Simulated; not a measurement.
# OWY, r2SCANh: a self-consistent calculation at fixed positions

Program: an electronic-structure code (development build), plane waves with its own PAW datasets. The system is an isolated atom, molecule or cluster in a periodic box.

## Input

Lengths are in Å, energies in eV and positions fractional. Keys for the starting density, mixing and convergence are left out.

```yaml
crystal:
  lattice:
    - [10.822439, 0.0, 0.0]
    - [0.0, 10.68332, 0.0]
    - [0.0, 0.0, 13.169781]
  atoms:
    - { symbol: O, position: [0.54832398, 0.457557807, 0.49454951] }
    - { symbol: W, position: [0.52967198, 0.542442193, 0.371170655] }
    - { symbol: "Y", position: [0.45167602, 0.490876107, 0.628829345] }
kpoints:
  mp_grid: { grid: [1, 1, 1], shift: [0, 0, 0] }
magnetization:
  spin_polarized: false
scf:
  occupations: { method: gaussian, width: 0.0197 }
hamiltonian:
  pseudopotentials: { kind: paw }
  xc: r2scanh
basis:
  ecutwfc: 500
```

## Result

- Free energy: -14813.1665 eV per cell, -4937.7222 eV per atom (its zero depends on the PAW datasets)
- Valence electrons: 31
- k-points at the start of the run: 1
- Spin: not polarised

Electrons near each atom are the smooth valence density's integral over a sphere (radii in Å: O 0.95, W 1.40, Y 1.40). The spheres may overlap, only waves up to 11 Å⁻¹ are summed, and the values aren't ionic charges.

| Atom | Electrons |
|---|---|
| O 1 | 5.73 |
| W 2 | 12.18 |
| Y 3 | 8.68 |

Long-wave Fourier components of the smooth valence density, as its integral over the cell times exp(-iG·r), in electrons:

| h k l | d, Å | Re | Im |
|---|---|---|---|
| 0 0 1 | 13.170 | -22.5 | -2.54 |
| 1 0 0 | 10.822 | -28.1 | 1.28 |
| 0 1 0 | 10.683 | -28.3 | 1.26 |
| 1 0 1 | 8.361 | 24.3 | 1.18 |
| 1 0 -1 | 8.361 | 16.8 | -4.03 |
| 0 1 1 | 8.297 | 23.3 | 1.79 |
| 0 1 -1 | 8.297 | 18.0 | -2.67 |
| 1 1 0 | 7.603 | 25.5 | -2.34 |
| 1 -1 0 | 7.603 | 26.1 | 0.00 |
| 0 0 2 | 6.585 | 4.99 | 3.69 |
| 1 1 1 | 6.585 | -24.7 | -0.29 |
| 1 1 -1 | 6.585 | -13.0 | 3.71 |
| 1 -1 1 | 6.585 | -19.9 | -1.65 |
| 1 -1 -1 | 6.585 | -17.9 | 3.44 |

This state isn't known to be the ground state.
